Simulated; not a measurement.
# NaRhRb2F6, a composed functional: a self-consistent calculation at fixed positions

Program: an electronic-structure code (development build), plane waves with its own PAW datasets. The cell is strained, with displaced atoms. It was generated, and needn't be a real material.

## Input

Lengths are in Å, energies in eV and positions fractional. Keys for the starting density, mixing and convergence are left out.

```yaml
crystal:
  lattice:
    - [-0.028214, 4.036922, 4.061343]
    - [4.204328, -0.117252, 4.150381]
    - [4.134895, 4.056526, -0.047818]
  atoms:
    - { symbol: Na, position: [0.49409, 0.463214, 0.50763] }
    - { symbol: Rh, position: [0.971802, 0.007723, 0.987657] }
    - { symbol: Rb, position: [0.253825, 0.271221, 0.269748] }
    - { symbol: Rb, position: [0.786063, 0.715265, 0.735098] }
    - { symbol: F, position: [0.818489, 0.215488, 0.220037] }
    - { symbol: F, position: [0.248106, 0.772904, 0.212514] }
    - { symbol: F, position: [0.259192, 0.7536, 0.727539] }
    - { symbol: F, position: [0.770035, 0.211263, 0.767974] }
    - { symbol: F, position: [0.260218, 0.222372, 0.765388] }
    - { symbol: F, position: [0.761048, 0.726869, 0.200789] }
kpoints:
  mp_grid: { grid: [4, 4, 4], shift: [0.0, 0.5, 0.0] }
magnetization:
  spin_polarized: false
scf:
  occupations: { method: cold, width: 0.0648 }
  lower_state_search: "off"
hamiltonian:
  pseudopotentials: { kind: paw }
  xc: { exchange: r2scan, correlation: pbe }
basis:
  ecutwfc: 500
```

## Result

- Free energy: -19324.6644 eV per cell, -1932.4664 eV per atom (its zero depends on the PAW datasets)
- Energy extrapolated to zero smearing: -19324.6644 eV per cell
- Valence electrons: 86
- k-points at the start of the run: 32
- Spin: not polarised

Electrons near each atom are the smooth valence density's integral over a sphere (radii in Å: Na 1.40, Rh 1.40, Rb 1.40, F 0.96). The spheres may overlap, only waves up to 11 Å⁻¹ are summed, and the values aren't ionic charges.

| Atom | Electrons |
|---|---|
| Na 1 | 8.75 |
| Rh 2 | 16.96 |
| Rb 3 | 7.50 |
| Rb 4 | 7.50 |
| F 5 | 6.80 |
| F 6 | 6.76 |
| F 7 | 6.74 |
| F 8 | 6.92 |
| F 9 | 6.76 |
| F 10 | 6.74 |

Long-wave Fourier components of the smooth valence density, as its integral over the cell times exp(-iG·r), in electrons:

| h k l | d, Å | Re | Im |
|---|---|---|---|
| 0 1 0 | 4.886 | 8.18 | -2.07 |
| 0 0 1 | 4.779 | 9.67 | 1.89 |
| 1 0 0 | 4.747 | 10.2 | 1.17 |
| 1 1 1 | 4.704 | 5.79 | 0.39 |
| 0 1 1 | 4.183 | 21.4 | 2.82 |
| 1 1 0 | 4.128 | 20.7 | 1.48 |
| 1 0 1 | 4.103 | 20.8 | 4.19 |
| 1 -1 0 | 2.964 | 14.7 | 1.90 |
| 0 1 -1 | 2.959 | 14.8 | -0.18 |
| 1 2 1 | 2.952 | 13.7 | 0.18 |
| 1 0 -1 | 2.924 | 15.1 | 5.55 |
| 1 1 2 | 2.895 | 12.3 | 2.96 |
| 2 1 1 | 2.863 | 12.4 | 0.04 |
| 0 2 1 | 2.546 | 4.38 | -3.78 |

This state isn't known to be the ground state.
